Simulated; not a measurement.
# OsB2, a composed functional: a self-consistent calculation at fixed positions

Program: an electronic-structure code (development build), plane waves with its own PAW datasets. The system is an isolated atom, molecule or cluster in a periodic box.

## Input

Lengths are in Å, energies in eV and positions fractional. Keys for the starting density, mixing and convergence are left out.

```yaml
crystal:
  lattice:
    - [11.766057, 0.0, 0.0]
    - [0.0, 11.766057, 0.0]
    - [0.0, 0.0, 11.766057]
  atoms:
    - { symbol: Os, position: [0.5, 0.5, 0.5], spin: 2 }
    - { symbol: B, position: [0.625959778, 0.43009202, 0.381111679] }
    - { symbol: B, position: [0.5, 0.451245731, 0.681266961] }
kpoints:
  mp_grid: { grid: [1, 1, 1], shift: [0, 0, 0] }
magnetization:
  spin_polarized: true
scf:
  occupations: { method: gaussian, width: 0.0978 }
hamiltonian:
  pseudopotentials: { kind: paw }
  xc: { exchange: pbe, correlation: pbe, exx: { coeff: 0.284 } }
basis:
  ecutwfc: 420
```

## Result

- Free energy: -11681.8616 eV per cell, -3893.9539 eV per atom (its zero depends on the PAW datasets)
- Energy extrapolated to zero smearing: -11681.8616 eV per cell
- Valence electrons: 22
- k-points at the start of the run: 1
- Spin: collinear
- Total spin moment of the cell: about 2.0 μB

Electrons near each atom are the smooth valence density's integral over a sphere (radii in Å: Os 1.40, B 1.15). The spheres may overlap, only waves up to 11 Å⁻¹ are summed, and the values aren't ionic charges. The spin moments are the program's own, from other spheres that don't overlap.

| Atom | Electrons | Spin moment, μB |
|---|---|---|
| Os 1 | 14.52 | 1.42 |
| B 2 | 2.12 | -0.26 |
| B 3 | 2.11 | -0.03 |

Long-wave Fourier components of the smooth valence density, as its integral over the cell times exp(-iG·r), in electrons:

| h k l | d, Å | Re | Im |
|---|---|---|---|
| 0 0 1 | 11.766 | -18.4 | 0.67 |
| 0 1 0 | 11.766 | -20.6 | -2.14 |
| 1 0 0 | 11.766 | -20.1 | 2.08 |
| 0 1 1 | 8.320 | 17.4 | 0.49 |
| 0 1 -1 | 8.320 | 17.5 | 1.88 |
| 1 0 1 | 8.320 | 18.4 | -2.63 |
| 1 0 -1 | 8.320 | 15.7 | -0.22 |
| 1 1 0 | 8.320 | 19.8 | -0.12 |
| 1 -1 0 | 8.320 | 18.0 | -3.42 |
| 1 1 1 | 6.793 | -18.2 | 0.94 |
| 1 1 -1 | 6.793 | -15.4 | -0.27 |
| 1 -1 1 | 6.793 | -16.6 | 3.77 |
| 1 -1 -1 | 6.793 | -14.6 | 0.43 |
| 0 0 2 | 5.883 | 12.1 | 0.56 |

This state isn't known to be the ground state.
